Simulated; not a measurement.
# Si2P2Ag2, r2SCAN: a self-consistent calculation at fixed positions

Program: an electronic-structure code (development build), plane waves with its own PAW datasets. The cell is a known structure type with other elements put in, at an estimated volume. It was generated, and needn't be a real material.

## Input

Lengths are in Å, energies in eV and positions fractional. Keys for the starting density, mixing and convergence are left out.

```yaml
crystal:
  lattice:
    - [1.996432, 3.457921, 0.0]
    - [-1.996432, 3.457921, 0.0]
    - [0.0, 0.0, 7.167881]
  atoms:
    - { symbol: Si, position: [0.0, 0.0, 0.0] }
    - { symbol: Si, position: [0.0, 0.0, 0.5] }
    - { symbol: P, position: [0.3333, 0.3334, 0.25] }
    - { symbol: P, position: [0.6666, 0.6667, 0.75] }
    - { symbol: Ag, position: [0.3333, 0.3334, 0.75] }
    - { symbol: Ag, position: [0.6666, 0.6667, 0.25] }
kpoints:
  mp_grid: { grid: [5, 5, 3], shift: [0.0, 0.0, 0.5] }
magnetization:
  spin_polarized: false
scf:
  occupations: { method: cold, width: 0.1054 }
  lower_state_search: "off"
hamiltonian:
  pseudopotentials: { kind: paw }
  xc: r2scan
total_charge: 2
basis:
  ecutwfc: 500
```

## Result

- Free energy: -18023.2739 eV per cell, -3003.8790 eV per atom (its zero depends on the PAW datasets)
- Energy extrapolated to zero smearing: -18023.2700 eV per cell
- Valence electrons: 54
- k-points at the start of the run: 18
- Spin: not polarised

Electrons near each atom are the smooth valence density's integral over a sphere (radii in Å: Si 1.40, P 1.39, Ag 1.40). The spheres may overlap, only waves up to 11 Å⁻¹ are summed, and the values aren't ionic charges.

| Atom | Electrons |
|---|---|
| Si 1 | 2.62 |
| Si 2 | 2.62 |
| P 3 | 4.57 |
| P 4 | 4.57 |
| Ag 5 | 18.33 |
| Ag 6 | 18.33 |

Long-wave Fourier components of the smooth valence density, as its integral over the cell times exp(-iG·r), in electrons:

| h k l | d, Å | Re | Im |
|---|---|---|---|
| 0 0 2 | 3.584 | -29.8 | 0.00 |
| 0 1 0 | 3.458 | -13.4 | 0.01 |
| 1 0 0 | 3.458 | -13.4 | -0.01 |
| 1 1 0 | 3.458 | -13.3 | 0.00 |
| 0 1 1 | 3.115 | 19.1 | -0.01 |
| 0 1 -1 | 3.115 | -19.1 | 0.01 |
| 1 0 1 | 3.115 | 19.1 | 0.01 |
| 1 0 -1 | 3.115 | -19.1 | -0.01 |
| 1 1 1 | 3.115 | -19.1 | 0.00 |
| 1 1 -1 | 3.115 | 19.1 | 0.00 |
| 0 1 2 | 2.489 | 12.6 | 0.00 |
| 0 1 -2 | 2.489 | 12.6 | 0.00 |
| 1 0 2 | 2.489 | 12.6 | 0.00 |
| 1 0 -2 | 2.489 | 12.6 | 0.00 |

This state isn't known to be the ground state.
